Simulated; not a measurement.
# O4Ga2Ag2, PBE: a self-consistent calculation at fixed positions

Program: an electronic-structure code (development build), plane waves with its own PAW datasets. The cell is a known structure type with other elements put in, then strained and with its atoms displaced. It was generated, and needn't be a real material.

## Input

Lengths are in Å, energies in eV and positions fractional. Keys for the starting density, mixing and convergence are left out.

```yaml
crystal:
  lattice:
    - [2.943614, -0.036578, 0.090499]
    - [-1.503485, 2.786216, -0.053107]
    - [0.371298, -0.037226, 12.581039]
  atoms:
    - { symbol: O, position: [0.272928, 0.603618, 0.093414] }
    - { symbol: O, position: [0.639979, 0.312475, 0.597754] }
    - { symbol: O, position: [0.324791, 0.606819, 0.414001] }
    - { symbol: O, position: [0.67379, 0.346993, 0.942221] }
    - { symbol: Ga, position: [0.010681, 0.049903, 0.004906] }
    - { symbol: Ga, position: [0.944923, 0.947509, 0.493573] }
    - { symbol: Ag, position: [0.330879, 0.653613, 0.23153] }
    - { symbol: Ag, position: [0.538274, 0.251303, 0.758097] }
kpoints:
  mp_grid: { grid: [7, 6, 2], shift: [0.0, 0.0, 0.5] }
magnetization:
  spin_polarized: false
scf:
  occupations: { method: fermi_dirac }
  lower_state_search: "off"
hamiltonian:
  pseudopotentials: { kind: paw }
  xc: pbe
basis:
  ecutwfc: 420
```

## Result

- Free energy: -25014.2516 eV per cell, -3126.7815 eV per atom (its zero depends on the PAW datasets)
- Energy extrapolated to zero smearing: -25014.2439 eV per cell
- Valence electrons: 88
- k-points at the start of the run: 42
- Spin: not polarised

Electrons near each atom are the smooth valence density's integral over a sphere (radii in Å: O 0.95, Ga 1.40, Ag 1.40). The spheres may overlap, only waves up to 11 Å⁻¹ are summed, and the values aren't ionic charges.

| Atom | Electrons |
|---|---|
| O 1 | 5.86 |
| O 2 | 5.60 |
| O 3 | 5.66 |
| O 4 | 5.75 |
| Ga 5 | 13.02 |
| Ga 6 | 12.28 |
| Ag 7 | 18.58 |
| Ag 8 | 18.05 |

Long-wave Fourier components of the smooth valence density, as the integral over the cell of the density times exp(-iG·r), in electrons:

| h k l | d, Å | Re | Im |
|---|---|---|---|
| 0 0 1 | 12.564 | 3.61 | -1.60 |
| 0 0 2 | 6.282 | 0.51 | -3.84 |
| 0 0 3 | 4.188 | -4.34 | -3.59 |
| 0 0 4 | 3.141 | 33.9 | 5.68 |
| 0 1 0 | 2.767 | -1.27 | -4.18 |
| 0 1 -1 | 2.705 | -28.9 | -12.7 |
| 0 1 1 | 2.700 | 25.6 | 2.57 |
| 1 -1 0 | 2.622 | 2.31 | 1.63 |
| 1 -1 1 | 2.595 | 26.0 | 3.06 |
| 1 0 0 | 2.571 | -6.89 | -5.66 |
| 1 0 1 | 2.544 | -18.3 | -10.5 |
| 1 -1 -1 | 2.538 | -29.6 | 0.13 |
| 0 1 -2 | 2.537 | 15.1 | -0.94 |
| 0 1 2 | 2.528 | 18.4 | 2.37 |

This state isn't known to be the ground state.
